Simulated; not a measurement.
# Se6Cl2AgNiBi4, PBE: a self-consistent calculation at fixed positions

Program: an electronic-structure code (development build), plane waves with its own PAW datasets. The cell is a crystal's, with a point defect. It was generated, and needn't be a real material.

## Input

Lengths are in Å, energies in eV and positions fractional. Keys for the starting density, mixing and convergence are left out.

```yaml
crystal:
  lattice:
    - [7.965308, 0.03126, -0.062248]
    - [0.0161, 4.032017, -0.02083]
    - [-2.807228, -0.065447, 10.642737]
  atoms:
    - { symbol: Se, position: [0.084687, 0.276573, 0.139149] }
    - { symbol: Se, position: [0.935998, 0.747132, 0.850603] }
    - { symbol: Se, position: [0.212146, 0.247614, 0.662457] }
    - { symbol: Se, position: [0.819952, 0.748434, 0.340939] }
    - { symbol: Cl, position: [0.602934, 0.297108, 0.907568] }
    - { symbol: Cl, position: [0.412872, 0.751648, 0.098686] }
    - { symbol: Ag, position: [0.038101, 0.276042, 0.414295] }
    - { symbol: Ni, position: [0.935295, 0.789246, 0.569676] }
    - { symbol: Se, position: [0.704237, 0.236576, 0.594603] }
    - { symbol: Se, position: [0.274696, 0.774496, 0.424107] }
    - { symbol: Bi, position: [0.525991, 0.302258, 0.349644] }
    - { symbol: Bi, position: [0.454421, 0.781196, 0.655979] }
    - { symbol: Bi, position: [0.160946, 0.283293, 0.919898] }
    - { symbol: Bi, position: [0.817857, 0.747196, 0.058306] }
kpoints:
  mp_grid: { grid: [3, 5, 2], shift: [0.0, 0.5, 0.5] }
magnetization:
  spin_polarized: false
scf:
  occupations: { method: fermi_dirac }
  lower_state_search: "off"
hamiltonian:
  pseudopotentials: { kind: paw }
  xc: pbe
basis:
  ecutwfc: 420
```

## Result

- Free energy: -97993.2966 eV per cell, -6999.5212 eV per atom (its zero depends on the PAW datasets)
- Energy extrapolated to zero smearing: -97993.2023 eV per cell
- Valence electrons: 207
- k-points at the start of the run: 15
- Spin: not polarised

Electrons near each atom are the smooth valence density's integral over a sphere (radii in Å: Se 1.40, Cl 1.28, Ag 1.40, Ni 1.38, Bi 1.40). The spheres may overlap, only waves up to 11 Å⁻¹ are summed, and the values aren't ionic charges.

| Atom | Electrons |
|---|---|
| Se 1 | 15.01 |
| Se 2 | 15.12 |
| Se 3 | 15.01 |
| Se 4 | 15.04 |
| Cl 5 | 6.20 |
| Cl 6 | 6.16 |
| Ag 7 | 18.08 |
| Ni 8 | 17.21 |
| Se 9 | 14.96 |
| Se 10 | 15.03 |
| Bi 11 | 12.62 |
| Bi 12 | 12.78 |
| Bi 13 | 12.80 |
| Bi 14 | 12.66 |

Long-wave Fourier components of the smooth valence density, as its integral over the cell times exp(-iG·r), in electrons:

| h k l | d, Å | Re | Im |
|---|---|---|---|
| 0 0 1 | 10.620 | -35.2 | 2.17 |
| 1 0 0 | 7.686 | 39.1 | -0.85 |
| 1 0 -1 | 7.187 | 1.01 | 2.99 |
| 1 0 1 | 5.570 | 7.08 | -2.55 |
| 0 0 2 | 5.310 | 23.7 | 2.33 |
| 1 0 -2 | 5.030 | 14.7 | -5.64 |
| 0 1 0 | 4.032 | -2.88 | 0.85 |
| 2 0 -1 | 3.962 | 1.20 | -3.95 |
| 1 0 2 | 3.914 | 14.7 | 10.9 |
| 2 0 0 | 3.843 | 6.83 | 3.58 |
| 0 1 -1 | 3.782 | -6.03 | -7.85 |
| 0 1 1 | 3.757 | -8.96 | 5.15 |
| 1 0 -3 | 3.594 | -6.10 | 6.51 |
| 2 0 -2 | 3.593 | -4.12 | -8.32 |

This state isn't known to be the ground state.
